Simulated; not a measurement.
# LuTl, PBE with spin-orbit coupling: a self-consistent calculation at fixed positions

Program: an electronic-structure code (development build), plane waves with its own PAW datasets. The cell is a known structure type with other elements put in, at an estimated volume. It was generated, and needn't be a real material.

## Input

Lengths are in Å, energies in eV and positions fractional. Keys for the starting density, mixing and convergence are left out.

```yaml
crystal:
  lattice:
    - [3.702581, 0.0, 0.0]
    - [0.0, 3.702581, 0.0]
    - [0.0, 0.0, 3.702581]
  atoms:
    - { symbol: Lu, position: [0.0, 0.0, 0.0] }
    - { symbol: Tl, position: [0.5, 0.5, 0.5] }
kpoints:
  mp_grid: { grid: [5, 5, 5], shift: [0.0, 0.0, 0.0] }
magnetization:
  noncollinear: true
  spin_orbit: true
scf:
  occupations: { method: cold, width: 0.2835 }
hamiltonian:
  pseudopotentials: { kind: paw_fr }
  xc: pbe
basis:
  ecutwfc: 420
```

## Result

- Free energy: -26230.1232 eV per cell, -13115.0616 eV per atom (its zero depends on the PAW datasets)
- Energy extrapolated to zero smearing: -26230.1308 eV per cell
- Valence electrons: 38
- k-points at the start of the run: 10
- Spin: spinor wavefunctions, with every site's spin moment under 0.01 μB

Electrons near each atom are the smooth valence density's integral over a sphere (radii in Å: Lu 1.40, Tl 1.40). The spheres may overlap, only waves up to 11 Å⁻¹ are summed, and the values aren't ionic charges.

| Atom | Electrons |
|---|---|
| Lu 1 | 22.82 |
| Tl 2 | 11.49 |

Long-wave Fourier components of the smooth valence density, as its integral over the cell times exp(-iG·r), in electrons:

| h k l | d, Å | Re | Im |
|---|---|---|---|
| 0 0 1 | 3.703 | 10.6 | 0.00 |
| 0 1 0 | 3.703 | 10.6 | 0.00 |
| 1 0 0 | 3.703 | 10.6 | 0.00 |
| 0 1 1 | 2.618 | 21.5 | 0.00 |
| 0 1 -1 | 2.618 | 21.5 | 0.00 |
| 1 0 1 | 2.618 | 21.5 | 0.00 |
| 1 0 -1 | 2.618 | 21.5 | 0.00 |
| 1 1 0 | 2.618 | 21.5 | 0.00 |
| 1 -1 0 | 2.618 | 21.5 | 0.00 |
| 1 1 1 | 2.138 | 9.26 | 0.00 |
| 1 1 -1 | 2.138 | 9.26 | 0.00 |
| 1 -1 1 | 2.138 | 9.26 | 0.00 |
| 1 -1 -1 | 2.138 | 9.26 | 0.00 |
| 0 0 2 | 1.851 | 14.7 | 0.00 |

This state isn't known to be the ground state.
